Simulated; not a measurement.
# Na4I4, PBE: a self-consistent calculation at fixed positions

Program: an electronic-structure code (development build), plane waves with its own PAW datasets. The cell is a known structure type with other elements put in, then strained and with its atoms displaced. It was generated, and needn't be a real material.

## Input

Lengths are in Å, energies in eV and positions fractional. Keys for the starting density, mixing and convergence are left out.

```yaml
crystal:
  lattice:
    - [7.28562, -0.023961, -0.172876]
    - [-0.014695, 4.639486, 0.029678]
    - [-0.178709, 0.050037, 7.738884]
  atoms:
    - { symbol: Na, position: [0.520131, 0.983267, 0.738177] }
    - { symbol: Na, position: [0.976978, 0.494506, 0.759748] }
    - { symbol: Na, position: [0.524327, 0.021416, 0.245578] }
    - { symbol: Na, position: [0.003721, 0.494727, 0.217148] }
    - { symbol: I, position: [0.160042, 0.924711, 0.482306] }
    - { symbol: I, position: [0.376196, 0.457916, 0.023475] }
    - { symbol: I, position: [0.685777, 0.489815, 0.527563] }
    - { symbol: I, position: [0.846463, 0.016291, 0.030656] }
kpoints:
  mp_grid: { grid: [3, 4, 3], shift: [0.5, 0.5, 0.5] }
magnetization:
  spin_polarized: false
scf:
  occupations: { method: fermi_dirac }
  lower_state_search: "off"
hamiltonian:
  pseudopotentials: { kind: paw }
  xc: pbe
basis:
  ecutwfc: 420
```

## Result

- Free energy: -36006.7069 eV per cell, -4500.8384 eV per atom (its zero depends on the PAW datasets)
- Energy extrapolated to zero smearing: -36006.7069 eV per cell
- Valence electrons: 104
- k-points at the start of the run: 18
- Spin: not polarised

Electrons near each atom are the smooth valence density's integral over a sphere (radii in Å: Na 1.40, I 1.40). The spheres may overlap, only waves up to 11 Å⁻¹ are summed, and the values aren't ionic charges.

| Atom | Electrons |
|---|---|
| Na 1 | 8.20 |
| Na 2 | 8.26 |
| Na 3 | 8.27 |
| Na 4 | 8.27 |
| I 5 | 15.14 |
| I 6 | 15.16 |
| I 7 | 15.18 |
| I 8 | 15.19 |

Long-wave Fourier components of the smooth valence density, as its integral over the cell times exp(-iG·r), in electrons:

| h k l | d, Å | Re | Im |
|---|---|---|---|
| 0 0 1 | 7.732 | 1.65 | -4.21 |
| 1 0 0 | 7.280 | 0.07 | 6.25 |
| 1 0 -1 | 5.428 | 2.22 | 2.50 |
| 1 0 1 | 5.181 | -5.64 | -1.16 |
| 0 1 0 | 4.639 | -1.16 | -0.37 |
| 0 1 1 | 4.000 | -2.45 | -13.7 |
| 0 1 -1 | 3.956 | 0.92 | -5.36 |
| 1 -1 0 | 3.923 | -6.86 | -5.67 |
| 1 1 0 | 3.902 | 1.79 | 3.61 |
| 0 0 2 | 3.866 | 18.4 | -13.2 |
| 2 0 0 | 3.640 | 10.4 | 1.44 |
| 1 -1 -1 | 3.550 | 5.98 | 39.6 |
| 1 1 -1 | 3.504 | -10.7 | 36.9 |
| 1 0 -2 | 3.482 | -6.42 | -3.56 |

This state isn't known to be the ground state.
